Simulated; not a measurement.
# Sb2Te4Sn, PBE: a self-consistent calculation at fixed positions

Program: an electronic-structure code (development build), plane waves with its own PAW datasets. The cell is a slab in vacuum. It was generated, and needn't be a real material.

## Input

Lengths are in Å, energies in eV and positions fractional. Keys for the starting density, mixing and convergence are left out.

```yaml
crystal:
  lattice:
    - [13.755008, 0.0, 0.0]
    - [-0.532909, -4.333138, 0.0]
    - [0.0, 0.0, 17.8455089]
  atoms:
    - { symbol: Sb, position: [0.296205, 0.901528, 0.56072752] }
    - { symbol: Sb, position: [0.675251, 0.084301, 0.58960266] }
    - { symbol: Te, position: [0.39706, 0.439044, 0.49046214] }
    - { symbol: Te, position: [0.545335, 0.919486, 0.43236051] }
    - { symbol: Sn, position: [0.987697, 0.146739, 0.45896857] }
    - { symbol: Te, position: [0.837322, 0.694581, 0.52760923] }
    - { symbol: Te, position: [0.159004, 0.767287, 0.41039734] }
kpoints:
  mp_grid: { grid: [2, 4, 1], shift: [0.0, 0.5, 0.0] }
magnetization:
  spin_polarized: false
scf:
  occupations: { method: fermi_dirac }
hamiltonian:
  pseudopotentials: { kind: paw }
  xc: pbe
basis:
  ecutwfc: 420
efield:
  axis: 3
  dipole_correction: true
```

## Result

- Free energy: -46909.8261 eV per cell, -6701.4037 eV per atom (its zero depends on the PAW datasets)
- Energy extrapolated to zero smearing: -46909.7350 eV per cell
- Valence electrons: 108
- k-points at the start of the run: 4
- Spin: not polarised

Electrons near each atom are the smooth valence density's integral over a sphere (radii in Å: Sb 1.40, Te 1.40, Sn 1.40). The spheres may overlap, only waves up to 11 Å⁻¹ are summed, and the values aren't ionic charges.

| Atom | Electrons |
|---|---|
| Sb 1 | 12.93 |
| Sb 2 | 12.76 |
| Te 3 | 14.01 |
| Te 4 | 13.93 |
| Sn 5 | 11.96 |
| Te 6 | 13.96 |
| Te 7 | 13.92 |

Long-wave Fourier components of the smooth valence density, as its integral over the cell times exp(-iG·r), in electrons:

| h k l | d, Å | Re | Im |
|---|---|---|---|
| 0 0 1 | 17.846 | -98.1 | -3.31 |
| 1 0 0 | 13.652 | -8.04 | -4.72 |
| 1 0 1 | 10.843 | -2.16 | -0.29 |
| 1 0 -1 | 10.843 | 16.4 | 8.72 |
| 0 0 2 | 8.923 | 72.3 | 5.61 |
| 1 0 2 | 7.469 | 9.85 | 4.05 |
| 1 0 -2 | 7.469 | -19.3 | -9.80 |
| 2 0 0 | 6.826 | -3.39 | 4.07 |
| 2 0 1 | 6.376 | -6.09 | -21.6 |
| 2 0 -1 | 6.376 | 9.71 | 6.67 |
| 0 0 3 | 5.949 | -39.9 | -6.37 |
| 1 0 3 | 5.453 | -12.5 | -5.20 |
| 1 0 -3 | 5.453 | 15.8 | 7.52 |
| 2 0 2 | 5.421 | 15.9 | 41.0 |

This state isn't known to be the ground state.
